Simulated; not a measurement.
# WBa2CuO6, PBE +U: a self-consistent calculation at fixed positions

Program: an electronic-structure code (development build), plane waves with its own PAW datasets. The cell is a known structure type with other elements put in, at an estimated volume. It was generated, and needn't be a real material.

## Input

Lengths are in Å, energies in eV and positions fractional. Keys for the starting density, mixing and convergence are left out.

```yaml
crystal:
  lattice:
    - [0.0, 4.00763055, 4.00763055]
    - [4.00763055, 0.0, 4.00763055]
    - [4.00763055, 4.00763055, 0.0]
  atoms:
    - { symbol: W, position: [0.0, 0.0, 0.0], spin: 0.7 }
    - { symbol: Ba, position: [0.25, 0.25, 0.25] }
    - { symbol: Ba, position: [0.75, 0.75, 0.75] }
    - { symbol: Cu, position: [0.5, 0.5, 0.5], spin: 0.7 }
    - { symbol: O, position: [0.776, 0.224, 0.224] }
    - { symbol: O, position: [0.224, 0.776, 0.224] }
    - { symbol: O, position: [0.224, 0.776, 0.776] }
    - { symbol: O, position: [0.776, 0.224, 0.776] }
    - { symbol: O, position: [0.224, 0.224, 0.776] }
    - { symbol: O, position: [0.776, 0.776, 0.224] }
  symmetry: { detect: false, time_reversal: true }
kpoints:
  mp_grid: { grid: [4, 4, 4], shift: [0.0, 0.0, 0.0] }
magnetization:
  spin_polarized: true
scf:
  occupations: { method: fermi_dirac }
hamiltonian:
  pseudopotentials: { kind: paw }
  xc: pbe
  hubbard:
    projectors: all-electron-ortho-atomic
    sites:
      - { species: Cu, l: d, u_eff: 5.26 }
      - { species: O, l: p, u_eff: 0.0 }
    v: [{ species: [Cu, O], l: [d, p], v: 1.34, r_cut: 2.655 }]
basis:
  ecutwfc: 420
```

## Result

- Free energy: -32317.9482 eV per cell, -3231.7948 eV per atom (its zero depends on the PAW datasets)
- Energy extrapolated to zero smearing: -32317.9376 eV per cell
- Valence electrons: 89
- k-points at the start of the run: 36
- Spin: collinear
- Total spin moment of the cell: about 1.0 μB

Electrons near each atom are the smooth valence density's integral over a sphere (radii in Å: W 1.40, Ba 1.40, Cu 1.40, O 0.95). The spheres may overlap, only waves up to 11 Å⁻¹ are summed, and the values aren't ionic charges. The spin moments are the program's own, from other spheres that don't overlap.

| Atom | Electrons | Spin moment, μB |
|---|---|---|
| W 1 | 15.16 | 0.01 |
| Ba 2 | 7.39 | 0.00 |
| Ba 3 | 7.39 | 0.00 |
| Cu 4 | 18.27 | 0.60 |
| O 5 | 5.84 | 0.04 |
| O 6 | 5.84 | 0.04 |
| O 7 | 5.84 | 0.04 |
| O 8 | 5.84 | 0.04 |
| O 9 | 5.83 | 0.10 |
| O 10 | 5.83 | 0.10 |

Long-wave Fourier components of the smooth valence density, as its integral over the cell times exp(-iG·r), in electrons:

| h k l | d, Å | Re | Im |
|---|---|---|---|
| 0 0 1 | 4.628 | -1.23 | 0.00 |
| 0 1 0 | 4.628 | -1.23 | 0.00 |
| 1 0 0 | 4.628 | -1.23 | 0.00 |
| 1 1 1 | 4.628 | -1.23 | 0.00 |
| 0 1 1 | 4.008 | 25.6 | 0.00 |
| 1 0 1 | 4.008 | 25.6 | 0.00 |
| 1 1 0 | 4.008 | 25.7 | 0.00 |
| 0 1 -1 | 2.834 | 19.2 | 0.00 |
| 1 0 -1 | 2.834 | 19.2 | 0.00 |
| 1 1 2 | 2.834 | 19.1 | 0.00 |
| 1 -1 0 | 2.834 | 19.1 | 0.00 |
| 1 2 1 | 2.834 | 19.2 | 0.00 |
| 2 1 1 | 2.834 | 19.2 | 0.00 |
| 0 1 2 | 2.417 | -8.62 | 0.00 |

This state isn't known to be the ground state.
